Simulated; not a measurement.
# Ti2Ge2Er2, r2SCAN: a self-consistent calculation at fixed positions

Program: an electronic-structure code (development build), plane waves with its own PAW datasets. The cell is a slab in vacuum. It was generated, and needn't be a real material.

## Input

Lengths are in Å, energies in eV and positions fractional. Keys for the starting density, mixing and convergence are left out.

```yaml
crystal:
  lattice:
    - [4.068393, 0.0, 0.0]
    - [0.008606, -4.027067, 0.0]
    - [0.0, 0.0, 18.992762]
  atoms:
    - { symbol: Ti, position: [0.259225, 0.727052, 0.351653], spin: 1.0 }
    - { symbol: Ti, position: [0.735701, 0.219508, 0.347607], spin: 1.0 }
    - { symbol: Ge, position: [0.229464, 0.258877, 0.052093] }
    - { symbol: Ge, position: [0.753814, 0.705251, 0.259002] }
    - { symbol: Er, position: [0.282556, 0.187444, 0.214298], spin: 3.0 }
    - { symbol: Er, position: [0.708636, 0.735532, 0.085615], spin: 3.0 }
kpoints:
  mp_grid: { grid: [5, 5, 1], shift: [0.5, 0.0, 0.0] }
magnetization:
  spin_polarized: true
scf:
  occupations: { method: fermi_dirac }
hamiltonian:
  pseudopotentials: { kind: paw }
  xc: r2scan
basis:
  ecutwfc: 500
```

## Result

- Free energy: -37814.3454 eV per cell, -6302.3909 eV per atom (its zero depends on the PAW datasets)
- Energy extrapolated to zero smearing: -37814.2508 eV per cell
- Valence electrons: 96
- k-points at the start of the run: 13
- Spin: collinear
- Total spin moment of the cell: about 10.0 μB

Electrons near each atom are the smooth valence density's integral over a sphere (radii in Å: Ti 1.40, Ge 1.40, Er 1.40). The spheres may overlap, only waves up to 11 Å⁻¹ are summed, and the values aren't ionic charges. The spin moments are the program's own, from other spheres that don't overlap.

| Atom | Electrons | Spin moment, μB |
|---|---|---|
| Ti 1 | 10.78 | 1.30 |
| Ti 2 | 10.84 | 1.19 |
| Ge 3 | 12.89 | -0.07 |
| Ge 4 | 13.27 | -0.09 |
| Er 5 | 19.84 | 2.98 |
| Er 6 | 19.74 | 2.94 |

Long-wave Fourier components of the smooth valence density, as the integral over the cell of the density times exp(-iG·r), in electrons:

| h k l | d, Å | Re | Im |
|---|---|---|---|
| 0 0 1 | 18.993 | 22.0 | -69.6 |
| 0 0 2 | 9.496 | -18.7 | -12.6 |
| 0 0 3 | 6.331 | 16.3 | -8.48 |
| 0 0 4 | 4.748 | 0.68 | -26.8 |
| 1 0 0 | 4.068 | -7.40 | -0.37 |
| 0 1 0 | 4.027 | 1.61 | 0.63 |
| 1 0 1 | 3.978 | -2.42 | 5.14 |
| 1 0 -1 | 3.978 | -2.23 | -6.63 |
| 0 1 1 | 3.939 | -0.12 | -3.09 |
| 0 1 -1 | 3.939 | -0.94 | 1.99 |
| 0 0 5 | 3.799 | -4.52 | -18.6 |
| 1 0 2 | 3.740 | 1.60 | 5.09 |
| 1 0 -2 | 3.740 | 2.98 | -1.09 |
| 0 1 2 | 3.708 | -4.21 | 1.54 |

This state isn't known to be the ground state. An open f shell has many self-consistent states, and a run often ends in a higher one.
